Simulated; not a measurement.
# Bi2Na6, a composed functional: a self-consistent calculation at fixed positions

Program: an electronic-structure code (development build), plane waves with its own PAW datasets. The cell is a slab in vacuum. It was generated, and needn't be a real material.

## Input

Lengths are in Å, energies in eV and positions fractional. Keys for the starting density, mixing and convergence are left out.

```yaml
crystal:
  lattice:
    - [5.355658, 0.0, 0.0]
    - [-2.768315, 4.637743, 0.0]
    - [0.0, 0.0, 24.93025175]
  atoms:
    - { symbol: Bi, position: [0.394252, 0.677062, 0.54422727] }
    - { symbol: Bi, position: [0.683864, 0.281633, 0.3554166] }
    - { symbol: Na, position: [0.93238, 0.959519, 0.52543446] }
    - { symbol: Na, position: [0.943656, 0.912295, 0.34095123] }
    - { symbol: Na, position: [0.271453, 0.620684, 0.65904877] }
    - { symbol: Na, position: [0.648707, 0.326262, 0.46970644] }
    - { symbol: Na, position: [0.324835, 0.681666, 0.40909587] }
    - { symbol: Na, position: [0.61832, 0.352375, 0.61369464] }
kpoints:
  mp_grid: { grid: [4, 4, 1], shift: [0.0, 0.5, 0.0] }
magnetization:
  spin_polarized: false
scf:
  occupations: { method: fermi_dirac }
  lower_state_search: "off"
hamiltonian:
  pseudopotentials: { kind: paw }
  xc: { exchange: rpbe, correlation: pbe }
efield:
  axis: 3
  dipole_correction: true
basis:
  ecutwfc: 420
```

## Result

- Free energy: -33759.0052 eV per cell, -4219.8756 eV per atom (its zero depends on the PAW datasets)
- Energy extrapolated to zero smearing: -33758.9258 eV per cell
- Valence electrons: 84
- k-points at the start of the run: 8
- Spin: not polarised

Electrons near each atom are the smooth valence density's integral over a sphere (radii in Å: Bi 1.40, Na 1.40). The spheres may overlap, only waves up to 11 Å⁻¹ are summed, and the values aren't ionic charges.

| Atom | Electrons |
|---|---|
| Bi 1 | 12.98 |
| Bi 2 | 12.92 |
| Na 3 | 8.41 |
| Na 4 | 8.28 |
| Na 5 | 8.25 |
| Na 6 | 8.31 |
| Na 7 | 8.27 |
| Na 8 | 8.23 |

Long-wave Fourier components of the smooth valence density, as its integral over the cell times exp(-iG·r), in electrons:

| h k l | d, Å | Re | Im |
|---|---|---|---|
| 0 0 1 | 24.930 | -65.0 | -6.92 |
| 0 0 2 | 12.465 | 22.8 | 6.20 |
| 0 0 3 | 8.310 | 11.2 | 2.76 |
| 0 0 4 | 6.233 | -17.1 | -13.1 |
| 0 0 5 | 4.986 | 0.44 | 17.1 |
| 1 -1 0 | 4.677 | -9.97 | 2.16 |
| 0 1 0 | 4.638 | -10.2 | 4.26 |
| 1 0 0 | 4.599 | -14.0 | 6.15 |
| 1 -1 1 | 4.597 | -1.20 | -2.43 |
| 1 -1 -1 | 4.597 | 14.6 | -3.68 |
| 0 1 1 | 4.559 | 1.56 | -13.4 |
| 0 1 -1 | 4.559 | 14.2 | 4.65 |
| 1 0 1 | 4.522 | 24.7 | -9.80 |
| 1 0 -1 | 4.522 | 0.62 | 1.17 |

This state isn't known to be the ground state.
